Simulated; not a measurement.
# Rh4C8Ce4, PBEsol: a self-consistent calculation at fixed positions

Program: an electronic-structure code (development build), plane waves with its own PAW datasets. The cell is strained, with displaced atoms. It was generated, and needn't be a real material.

## Input

Lengths are in Å, energies in eV and positions fractional. Keys for the starting density, mixing and convergence are left out.

```yaml
crystal:
  lattice:
    - [4.030412, 0.008743, -0.004764]
    - [0.008743, 4.027337, -0.000312]
    - [-0.018525, -0.001212, 15.649487]
  atoms:
    - { symbol: Rh, position: [0.164525, 0.144656, 0.589596] }
    - { symbol: Rh, position: [0.825373, 0.158734, 0.343271] }
    - { symbol: Rh, position: [0.867833, 0.861966, 0.095794] }
    - { symbol: Rh, position: [0.147595, 0.845965, 0.843552] }
    - { symbol: C, position: [0.138988, 0.179335, 0.464647] }
    - { symbol: C, position: [0.819208, 0.139891, 0.213728] }
    - { symbol: C, position: [0.86959, 0.822626, 0.962402] }
    - { symbol: C, position: [0.180825, 0.854653, 0.71524] }
    - { symbol: C, position: [0.171654, 0.623907, 0.634695] }
    - { symbol: C, position: [0.358556, 0.128628, 0.391533] }
    - { symbol: C, position: [0.822479, 0.364087, 0.142617] }
    - { symbol: C, position: [0.664176, 0.84168, 0.887313] }
    - { symbol: Ce, position: [0.358684, 0.350898, 0.999192] }
    - { symbol: Ce, position: [0.623978, 0.340718, 0.746468] }
    - { symbol: Ce, position: [0.651005, 0.622184, 0.498266] }
    - { symbol: Ce, position: [0.34835, 0.645098, 0.248261] }
kpoints:
  mp_grid: { grid: [5, 5, 2], shift: [0.0, 0.0, 0.0] }
magnetization:
  spin_polarized: false
scf:
  occupations: { method: fermi_dirac }
  lower_state_search: "off"
hamiltonian:
  pseudopotentials: { kind: paw }
  xc: pbesol
basis:
  ecutwfc: 420
```

## Result

- Free energy: -53269.8336 eV per cell, -3329.3646 eV per atom (its zero depends on the PAW datasets)
- Energy extrapolated to zero smearing: -53269.3566 eV per cell
- Valence electrons: 148
- k-points at the start of the run: 26
- Spin: not polarised

Electrons near each atom are the smooth valence density's integral over a sphere (radii in Å: Rh 1.40, C 1.06, Ce 1.40). The spheres may overlap, only waves up to 11 Å⁻¹ are summed, and the values aren't ionic charges.

| Atom | Electrons |
|---|---|
| Rh 1 | 16.63 |
| Rh 2 | 16.56 |
| Rh 3 | 16.52 |
| Rh 4 | 16.60 |
| C 5 | 4.03 |
| C 6 | 4.05 |
| C 7 | 4.01 |
| C 8 | 3.84 |
| C 9 | 3.81 |
| C 10 | 3.94 |
| C 11 | 3.99 |
| C 12 | 3.99 |
| Ce 13 | 9.24 |
| Ce 14 | 9.26 |
| Ce 15 | 9.27 |
| Ce 16 | 9.26 |

Long-wave Fourier components of the smooth valence density, as its integral over the cell times exp(-iG·r), in electrons:

| h k l | d, Å | Re | Im |
|---|---|---|---|
| 0 0 1 | 15.649 | -0.66 | -0.61 |
| 0 0 2 | 7.825 | 0.29 | -0.15 |
| 0 0 3 | 5.216 | -2.01 | 0.57 |
| 1 0 0 | 4.030 | 17.8 | -0.69 |
| 0 1 0 | 4.027 | 20.0 | -1.42 |
| 0 0 4 | 3.912 | -13.0 | -22.7 |
| 1 0 -1 | 3.905 | -21.8 | 7.25 |
| 1 0 1 | 3.901 | 27.2 | 6.33 |
| 0 1 -1 | 3.900 | 8.81 | 23.7 |
| 0 1 1 | 3.900 | -6.56 | 23.6 |
| 1 0 -2 | 3.587 | 3.56 | 4.94 |
| 0 1 -2 | 3.581 | 0.65 | -6.03 |
| 0 1 2 | 3.581 | -0.34 | 4.02 |
| 1 0 2 | 3.580 | -0.89 | -7.43 |

This state isn't known to be the ground state.
